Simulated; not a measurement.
# Be4C2, PBE: a self-consistent calculation at fixed positions

Program: an electronic-structure code (development build), plane waves with its own PAW datasets. The cell is strained, with displaced atoms. It was generated, and needn't be a real material.

## Input

Lengths are in Å, energies in eV and positions fractional. Keys for the starting density, mixing and convergence are left out.

```yaml
crystal:
  lattice:
    - [-2.064086, -0.041257, 2.097451]
    - [2.189629, 0.025362, 2.222993]
    - [0.066619, 4.431386, -0.015896]
  atoms:
    - { symbol: Be, position: [0.985145, 0.514291, 0.278342] }
    - { symbol: Be, position: [0.496729, 0.022064, 0.748228] }
    - { symbol: Be, position: [0.988156, 0.491665, 0.738569] }
    - { symbol: Be, position: [0.513939, 0.011282, 0.284267] }
    - { symbol: C, position: [0.019393, 0.015243, 0.037199] }
    - { symbol: C, position: [0.520099, 0.498256, 0.521061] }
kpoints:
  mp_grid: { grid: [6, 6, 4], shift: [0.0, 0.5, 0.0] }
magnetization:
  spin_polarized: false
scf:
  occupations: { method: fermi_dirac }
  lower_state_search: "off"
hamiltonian:
  pseudopotentials: { kind: paw }
  xc: pbe
basis:
  ecutwfc: 420
```

## Result

- Free energy: -873.5298 eV per cell, -145.5883 eV per atom (its zero depends on the PAW datasets)
- Energy extrapolated to zero smearing: -873.5276 eV per cell
- Valence electrons: 16
- k-points at the start of the run: 72
- Spin: not polarised

Electrons near each atom are the smooth valence density's integral over a sphere (radii in Å: Be 1.31, C 1.06). The spheres may overlap, only waves up to 11 Å⁻¹ are summed, and the values aren't ionic charges.

| Atom | Electrons |
|---|---|
| Be 1 | 3.26 |
| Be 2 | 3.05 |
| Be 3 | 3.23 |
| Be 4 | 3.26 |
| C 5 | 4.05 |
| C 6 | 4.30 |

Long-wave Fourier components of the smooth valence density, as its integral over the cell times exp(-iG·r), in electrons:

| h k l | d, Å | Re | Im |
|---|---|---|---|
| 0 0 1 | 4.430 | -0.56 | -0.31 |
| 0 1 0 | 3.120 | -0.06 | -0.42 |
| 1 0 0 | 2.942 | -0.03 | 0.18 |
| 0 1 1 | 2.571 | 4.19 | -0.94 |
| 0 1 -1 | 2.531 | 3.98 | 0.61 |
| 1 0 -1 | 2.482 | 3.87 | 0.20 |
| 1 0 1 | 2.420 | 3.57 | -1.20 |
| 0 0 2 | 2.215 | 2.17 | -1.08 |
| 1 1 0 | 2.157 | 2.26 | -0.51 |
| 1 -1 0 | 2.123 | 2.25 | -0.35 |
| 1 1 -1 | 1.946 | -0.02 | -0.01 |
| 1 -1 -1 | 1.938 | -0.03 | 0.27 |
| 1 1 1 | 1.933 | -0.06 | -0.19 |
| 1 -1 1 | 1.892 | 0.01 | 0.07 |

This state isn't known to be the ground state.
